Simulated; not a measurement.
# CsCl3AuHSiGaCa, PBE: a self-consistent calculation at fixed positions

Program: an electronic-structure code (development build), plane waves with its own PAW datasets. The cell is a stack of two films. It was generated, and needn't be a real material.

## Input

Lengths are in Å, energies in eV and positions fractional. Keys for the starting density, mixing and convergence are left out.

```yaml
crystal:
  lattice:
    - [4.40432, 0.078496, 0.169231]
    - [0.084446, 4.747375, -0.028568]
    - [0.345613, -0.054232, 8.934144]
  atoms:
    - { symbol: Cs, position: [0.246937, 0.826681, 0.422208] }
    - { symbol: Cl, position: [0.749251, 0.297536, 0.420798] }
    - { symbol: Cl, position: [0.248776, 0.312099, 0.132749] }
    - { symbol: Cl, position: [0.767046, 0.819692, 0.135585] }
    - { symbol: Au, position: [0.751669, 0.32553, 0.144893] }
    - { symbol: H, position: [0.255985, 0.542258, 0.641899] }
    - { symbol: Si, position: [0.278102, 0.009696, 0.894629] }
    - { symbol: Ga, position: [0.296685, 0.165563, 0.644794] }
    - { symbol: Ca, position: [0.751851, 0.568951, 0.783219] }
kpoints:
  mp_grid: { grid: [4, 4, 2], shift: [0.0, 0.0, 0.5] }
magnetization:
  spin_polarized: false
scf:
  occupations: { method: methfessel_paxton, width: 0.031 }
  lower_state_search: "off"
hamiltonian:
  pseudopotentials: { kind: paw }
  xc: pbe
basis:
  ecutwfc: 420
```

## Result

- Free energy: -28309.6190 eV per cell, -3145.5132 eV per atom (its zero depends on the PAW datasets)
- Energy extrapolated to zero smearing: -28309.6189 eV per cell
- Valence electrons: 77
- k-points at the start of the run: 16
- Spin: not polarised

Electrons near each atom are the smooth valence density's integral over a sphere (radii in Å: Cs 1.40, Cl 1.28, Au 1.40, H 0.66, Si 1.40, Ga 1.40, Ca 1.40). The spheres may overlap, only waves up to 11 Å⁻¹ are summed, and the values aren't ionic charges.

| Atom | Electrons |
|---|---|
| Cs 1 | 6.84 |
| Cl 2 | 6.30 |
| Cl 3 | 6.61 |
| Cl 4 | 6.40 |
| Au 5 | 18.32 |
| H 6 | 0.66 |
| Si 7 | 3.02 |
| Ga 8 | 12.18 |
| Ca 9 | 8.36 |

Long-wave Fourier components of the smooth valence density, as its integral over the cell times exp(-iG·r), in electrons:

| h k l | d, Å | Re | Im |
|---|---|---|---|
| 0 0 1 | 8.914 | 3.49 | -8.94 |
| 0 1 0 | 4.745 | -5.39 | -20.2 |
| 0 0 2 | 4.457 | -8.21 | -22.0 |
| 1 0 0 | 4.392 | -2.65 | 8.62 |
| 0 1 -1 | 4.213 | -1.05 | -5.12 |
| 0 1 1 | 4.164 | -13.3 | 1.68 |
| 1 0 1 | 4.067 | 16.6 | 12.2 |
| 1 0 -1 | 3.824 | -12.2 | 17.9 |
| 1 1 0 | 3.283 | -0.68 | -13.2 |
| 0 1 -2 | 3.272 | 24.6 | 1.16 |
| 1 0 2 | 3.257 | 1.47 | -4.35 |
| 0 1 2 | 3.226 | -13.1 | 2.76 |
| 1 -1 0 | 3.166 | -2.19 | -17.9 |
| 1 1 1 | 3.130 | 4.91 | -16.2 |

This state isn't known to be the ground state.
